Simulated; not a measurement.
# O6B2Sc2, a composed functional: a self-consistent calculation at fixed positions

Program: an electronic-structure code (development build), plane waves with its own PAW datasets. The cell is strained, with displaced atoms. It was generated, and needn't be a real material.

## Input

Lengths are in Å, energies in eV and positions fractional. Keys for the starting density, mixing and convergence are left out.

```yaml
crystal:
  lattice:
    - [4.794861, 0.001053, -0.000435]
    - [-2.396518, 4.152773, -0.000194]
    - [-2.397592, 1.383397, 5.138763]
  atoms:
    - { symbol: O, position: [0.953827, 0.748981, 0.758388] }
    - { symbol: O, position: [0.246155, 0.447803, 0.740421] }
    - { symbol: O, position: [0.532915, 0.051044, 0.740659] }
    - { symbol: O, position: [0.045529, 0.239233, 0.262707] }
    - { symbol: O, position: [0.720837, 0.52845, 0.252851] }
    - { symbol: O, position: [0.468729, 0.969345, 0.233492] }
    - { symbol: B, position: [0.246037, 0.742068, 0.745152] }
    - { symbol: B, position: [0.72551, 0.246761, 0.244477] }
    - { symbol: Sc, position: [0.997659, 0.983209, 0.998828] }
    - { symbol: Sc, position: [0.520078, 0.510592, 0.482056] }
kpoints:
  mp_grid: { grid: [5, 5, 4], shift: [0.5, 0.5, 0.5] }
magnetization:
  spin_polarized: false
scf:
  occupations: { method: gaussian, width: 0.2614 }
  lower_state_search: "off"
hamiltonian:
  pseudopotentials: { kind: paw }
  xc: { exchange: { rpbe: 0.18, b88: 0.82 }, correlation: pbesol }
basis:
  ecutwfc: 420
```

## Result

- Free energy: -8037.7704 eV per cell, -803.7770 eV per atom (its zero depends on the PAW datasets)
- Energy extrapolated to zero smearing: -8037.7704 eV per cell
- Valence electrons: 64
- k-points at the start of the run: 50
- Spin: not polarised

Electrons near each atom are the smooth valence density's integral over a sphere (radii in Å: O 0.95, B 1.15, Sc 1.40). The spheres may overlap, only waves up to 11 Å⁻¹ are summed, and the values aren't ionic charges.

| Atom | Electrons |
|---|---|
| O 1 | 5.87 |
| O 2 | 5.85 |
| O 3 | 5.86 |
| O 4 | 5.80 |
| O 5 | 5.96 |
| O 6 | 6.00 |
| B 7 | 4.63 |
| B 8 | 5.24 |
| Sc 9 | 9.79 |
| Sc 10 | 10.07 |

Long-wave Fourier components of the smooth valence density, as the integral over the cell of the density times exp(-iG·r), in electrons:

| h k l | d, Å | Re | Im |
|---|---|---|---|
| 0 0 1 | 5.139 | -0.30 | -0.84 |
| 0 1 0 | 4.011 | 0.24 | -0.15 |
| 1 0 0 | 4.010 | -1.21 | 1.02 |
| 1 -1 -1 | 4.009 | -0.77 | 0.35 |
| 1 0 -1 | 3.657 | 5.81 | -2.61 |
| 0 1 1 | 3.656 | 6.98 | 1.57 |
| 1 -1 0 | 3.655 | 7.83 | -1.81 |
| 0 1 -1 | 2.825 | 18.7 | 0.64 |
| 1 0 1 | 2.825 | 18.1 | 1.43 |
| 1 -1 -2 | 2.825 | 16.3 | -3.42 |
| 0 0 2 | 2.569 | -15.2 | 0.61 |
| 1 0 -2 | 2.476 | 1.84 | -0.46 |
| 0 1 2 | 2.475 | -0.12 | -0.12 |
| 1 -1 1 | 2.475 | -0.06 | -1.79 |

This state isn't known to be the ground state.
